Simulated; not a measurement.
# NdCuGa3, PBE +U: a self-consistent calculation at fixed positions

Program: an electronic-structure code (development build), plane waves with its own PAW datasets. The cell is a known structure type with other elements put in, at an estimated volume. It was generated, and needn't be a real material.

## Input

Lengths are in Å, energies in eV and positions fractional. Keys for the starting density, mixing and convergence are left out.

```yaml
crystal:
  lattice:
    - [0.0, 4.28090716, 0.0]
    - [4.28090716, 0.0, 0.0]
    - [2.14045358, 2.14045358, -5.22069466]
  atoms:
    - { symbol: Nd, position: [0.1336, 0.1336, 0.7328], spin: 3.0 }
    - { symbol: Cu, position: [0.5204, 0.5204, 0.9592], spin: 1.0 }
    - { symbol: Ga, position: [0.8827, 0.3827, 0.2346] }
    - { symbol: Ga, position: [0.3827, 0.8827, 0.2346] }
    - { symbol: Ga, position: [0.7515, 0.7515, 0.497] }
kpoints:
  mp_grid: { grid: [5, 5, 4], shift: [0.0, 0.0, 0.0] }
magnetization:
  spin_polarized: true
scf:
  occupations: { method: gaussian, width: 0.0188 }
hamiltonian:
  pseudopotentials: { kind: paw }
  xc: pbe
  hubbard:
    projectors: all-electron-ortho-atomic
    sites:
      - { species: Cu, l: d, u_eff: 5.82 }
      - { species: Nd, l: f, u_eff: 6.08 }
basis:
  ecutwfc: 420
```

## Result

- Free energy: -25306.2139 eV per cell, -5061.2428 eV per atom (its zero depends on the PAW datasets)
- Energy extrapolated to zero smearing: -25306.2135 eV per cell
- Valence electrons: 72
- k-points at the start of the run: 33
- Spin: collinear
- Total spin moment of the cell: about 3.1 μB

Electrons near each atom are the smooth valence density's integral over a sphere (radii in Å: Nd 1.40, Cu 1.40, Ga 1.40). The spheres may overlap, only waves up to 11 Å⁻¹ are summed, and the values aren't ionic charges. The spin moments are the program's own, from other spheres that don't overlap.

| Atom | Electrons | Spin moment, μB |
|---|---|---|
| Nd 1 | 11.38 | 3.05 |
| Cu 2 | 18.71 | 0.00 |
| Ga 3 | 12.12 | -0.01 |
| Ga 4 | 12.12 | -0.01 |
| Ga 5 | 12.31 | -0.01 |

Long-wave Fourier components of the smooth valence density, as the integral over the cell of the density times exp(-iG·r), in electrons:

| h k l | d, Å | Re | Im |
|---|---|---|---|
| 0 0 1 | 5.221 | 6.50 | -7.90 |
| 0 1 0 | 3.961 | -10.2 | 6.03 |
| 0 1 1 | 3.961 | -10.2 | -6.03 |
| 1 0 0 | 3.961 | -10.2 | 6.03 |
| 1 0 1 | 3.961 | -10.2 | -6.03 |
| 1 1 1 | 3.027 | 12.0 | 0.00 |
| 1 -1 0 | 3.027 | 12.0 | 0.00 |
| 0 1 2 | 2.700 | -17.6 | 6.59 |
| 0 1 -1 | 2.700 | -17.6 | -6.59 |
| 1 0 2 | 2.700 | -17.6 | 6.59 |
| 1 0 -1 | 2.700 | -17.6 | -6.59 |
| 1 1 0 | 2.619 | 2.61 | -25.2 |
| 1 1 2 | 2.619 | 2.60 | 25.2 |
| 1 -1 1 | 2.619 | 2.60 | 25.2 |

This state isn't known to be the ground state. An open f shell has many self-consistent states, and a run often ends in a higher one.
